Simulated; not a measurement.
# O2Te2Cl2, r2SCAN: a self-consistent calculation at fixed positions

Program: an electronic-structure code (development build), plane waves with its own PAW datasets. The cell is a known structure type with other elements put in, at an estimated volume. It was generated, and needn't be a real material.

## Input

Lengths are in Å, energies in eV and positions fractional. Keys for the starting density, mixing and convergence are left out.

```yaml
crystal:
  lattice:
    - [3.972886, 0.0, 0.0]
    - [0.0, 3.972886, 0.0]
    - [0.0, 0.0, 6.708992]
  atoms:
    - { symbol: O, position: [0.0, 0.0, 0.0] }
    - { symbol: O, position: [0.5, 0.5, 0.0] }
    - { symbol: Te, position: [0.0, 0.5, 0.17] }
    - { symbol: Te, position: [0.5, 0.0, 0.83] }
    - { symbol: Cl, position: [0.0, 0.5, 0.63] }
    - { symbol: Cl, position: [0.5, 0.0, 0.37] }
kpoints:
  mp_grid: { grid: [5, 5, 3], shift: [0.5, 0.5, 0.0] }
magnetization:
  spin_polarized: false
scf:
  occupations: { method: fermi_dirac }
  lower_state_search: "off"
hamiltonian:
  pseudopotentials: { kind: paw }
  xc: r2scan
basis:
  ecutwfc: 500
```

## Result

- Free energy: -17290.5063 eV per cell, -2881.7511 eV per atom (its zero depends on the PAW datasets)
- Energy extrapolated to zero smearing: -17290.4481 eV per cell
- Valence electrons: 58
- k-points at the start of the run: 12
- Spin: not polarised

Electrons near each atom are the smooth valence density's integral over a sphere (radii in Å: O 0.95, Te 1.40, Cl 1.28). The spheres may overlap, only waves up to 11 Å⁻¹ are summed, and the values aren't ionic charges.

| Atom | Electrons |
|---|---|
| O 1 | 5.60 |
| O 2 | 5.60 |
| Te 3 | 13.76 |
| Te 4 | 13.76 |
| Cl 5 | 6.18 |
| Cl 6 | 6.18 |

Long-wave Fourier components of the smooth valence density, as its integral over the cell times exp(-iG·r), in electrons:

| h k l | d, Å | Re | Im |
|---|---|---|---|
| 0 0 1 | 6.709 | 16.2 | 0.00 |
| 0 1 1 | 3.418 | 0.00 | 11.8 |
| 0 1 -1 | 3.418 | 0.00 | -11.8 |
| 1 0 1 | 3.418 | 0.00 | -11.8 |
| 1 0 -1 | 3.418 | 0.00 | 11.8 |
| 0 0 2 | 3.354 | -1.87 | 0.00 |
| 1 1 0 | 2.809 | -15.4 | 0.00 |
| 1 -1 0 | 2.809 | -15.4 | 0.00 |
| 1 1 1 | 2.591 | 3.90 | 0.00 |
| 1 1 -1 | 2.591 | 3.90 | 0.00 |
| 1 -1 1 | 2.591 | 3.90 | 0.00 |
| 1 -1 -1 | 2.591 | 3.90 | 0.00 |
| 0 1 2 | 2.563 | 0.00 | 18.8 |
| 0 1 -2 | 2.563 | 0.00 | -18.8 |

This state isn't known to be the ground state.
